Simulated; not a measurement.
# YbCePb6, PBE: a self-consistent calculation at fixed positions

Program: an electronic-structure code (development build), plane waves with its own PAW datasets. The cell is a crystal's, with a point defect. It was generated, and needn't be a real material.

## Input

Lengths are in Å, energies in eV and positions fractional. Keys for the starting density, mixing and convergence are left out.

```yaml
crystal:
  lattice:
    - [4.552901, -0.119073, -4.644022]
    - [0.029844, 4.759716, 0.148917]
    - [4.79253, 0.178762, 4.883652]
  atoms:
    - { symbol: Yb, position: [0.046523, 0.98597, 0.97333] }
    - { symbol: Ce, position: [0.489584, 0.006071, 0.514226] }
    - { symbol: Pb, position: [0.256213, 0.552208, 0.768809] }
    - { symbol: Pb, position: [0.752687, 0.527838, 0.273435] }
    - { symbol: Pb, position: [0.027672, 0.98613, 0.502664] }
    - { symbol: Pb, position: [0.484061, 0.983142, 0.991561] }
    - { symbol: Pb, position: [0.260097, 0.534867, 0.274764] }
    - { symbol: Pb, position: [0.737307, 0.530842, 0.757803] }
kpoints:
  mp_grid: { grid: [3, 4, 3], shift: [0.0, 0.5, 0.5] }
magnetization:
  spin_polarized: false
scf:
  occupations: { method: fermi_dirac }
  lower_state_search: "off"
hamiltonian:
  pseudopotentials: { kind: paw }
  xc: pbe
basis:
  ecutwfc: 420
```

## Result

- Free energy: -91809.8471 eV per cell, -11476.2309 eV per atom (its zero depends on the PAW datasets)
- Energy extrapolated to zero smearing: -91809.6919 eV per cell
- Valence electrons: 120
- k-points at the start of the run: 18
- Spin: not polarised

Electrons near each atom are the smooth valence density's integral over a sphere (radii in Å: Yb 1.40, Ce 1.40, Pb 1.40). The spheres may overlap, only waves up to 11 Å⁻¹ are summed, and the values aren't ionic charges.

| Atom | Electrons |
|---|---|
| Yb 1 | 22.13 |
| Ce 2 | 9.47 |
| Pb 3 | 12.24 |
| Pb 4 | 12.08 |
| Pb 5 | 12.16 |
| Pb 6 | 12.18 |
| Pb 7 | 12.16 |
| Pb 8 | 12.12 |

Long-wave Fourier components of the smooth valence density, as its integral over the cell times exp(-iG·r), in electrons:

| h k l | d, Å | Re | Im |
|---|---|---|---|
| 0 0 1 | 6.834 | 10.2 | 5.57 |
| 1 0 0 | 6.499 | 9.15 | -10.2 |
| 0 1 0 | 4.753 | 7.82 | 13.1 |
| 1 0 -1 | 4.752 | 4.76 | -6.45 |
| 1 0 1 | 4.668 | 6.94 | -3.69 |
| 0 1 1 | 4.001 | 11.6 | 6.57 |
| 1 -1 0 | 3.902 | 10.4 | -10.1 |
| 0 1 -1 | 3.810 | 14.5 | -2.57 |
| 1 1 0 | 3.773 | 15.0 | -7.36 |
| 1 -1 -1 | 3.470 | 3.52 | -5.04 |
| 0 0 2 | 3.417 | 6.11 | 13.3 |
| 1 1 1 | 3.348 | 6.95 | -0.40 |
| 1 -1 1 | 3.313 | 5.90 | -1.45 |
| 1 1 -1 | 3.261 | 4.72 | -7.05 |

This state isn't known to be the ground state.
